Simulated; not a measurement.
# BiNiO3, a composed functional: a self-consistent calculation at fixed positions

Program: an electronic-structure code (development build), plane waves with its own PAW datasets. The cell is a known structure type with other elements put in, at an estimated volume. It was generated, and needn't be a real material.

## Input

Lengths are in Å, energies in eV and positions fractional. Keys for the starting density, mixing and convergence are left out.

```yaml
crystal:
  lattice:
    - [3.93325051, 0.0, 0.0]
    - [0.0, 3.93325051, 0.0]
    - [0.0, 0.0, 4.02959887]
  atoms:
    - { symbol: Bi, position: [0.0, 0.0, 0.0] }
    - { symbol: Ni, position: [0.5, 0.5, 0.525] }
    - { symbol: O, position: [0.5, 0.5, 0.072] }
    - { symbol: O, position: [0.5, 0.0, 0.572] }
    - { symbol: O, position: [0.0, 0.5, 0.572] }
kpoints:
  mp_grid: { grid: [5, 5, 5], shift: [0.5, 0.5, 0.5] }
magnetization:
  spin_polarized: false
scf:
  occupations: { method: fermi_dirac }
  lower_state_search: "off"
hamiltonian:
  pseudopotentials: { kind: paw }
  xc: { exchange: r2scan, correlation: pbesol }
basis:
  ecutwfc: 500
```

## Result

- Free energy: -19982.1725 eV per cell, -3996.4345 eV per atom (its zero depends on the PAW datasets)
- Energy extrapolated to zero smearing: -19982.1292 eV per cell
- Valence electrons: 51
- k-points at the start of the run: 18
- Spin: not polarised

Electrons near each atom are the smooth valence density's integral over a sphere (radii in Å: Bi 1.40, Ni 1.38, O 0.95). The spheres may overlap, only waves up to 11 Å⁻¹ are summed, and the values aren't ionic charges.

| Atom | Electrons |
|---|---|
| Bi 1 | 12.27 |
| Ni 2 | 18.19 |
| O 3 | 5.64 |
| O 4 | 5.63 |
| O 5 | 5.63 |

Long-wave Fourier components of the smooth valence density, as the integral over the cell of the density times exp(-iG·r), in electrons:

| h k l | d, Å | Re | Im |
|---|---|---|---|
| 0 0 1 | 4.030 | -9.52 | 4.59 |
| 0 1 0 | 3.933 | -10.2 | 0.00 |
| 1 0 0 | 3.933 | -10.2 | 0.00 |
| 0 1 1 | 2.815 | 16.2 | -0.14 |
| 0 1 -1 | 2.815 | 16.2 | 0.14 |
| 1 0 1 | 2.815 | 16.2 | -0.14 |
| 1 0 -1 | 2.815 | 16.2 | 0.14 |
| 1 1 0 | 2.781 | 15.8 | 0.00 |
| 1 -1 0 | 2.781 | 15.8 | 0.00 |
| 1 1 1 | 2.289 | 3.79 | -2.92 |
| 1 1 -1 | 2.289 | 3.79 | 2.92 |
| 1 -1 1 | 2.289 | 3.79 | -2.92 |
| 1 -1 -1 | 2.289 | 3.79 | 2.92 |
| 0 0 2 | 2.015 | 20.2 | -10.4 |

This state isn't known to be the ground state. Spin polarisation was switched off, and a magnetic state may lie much lower.
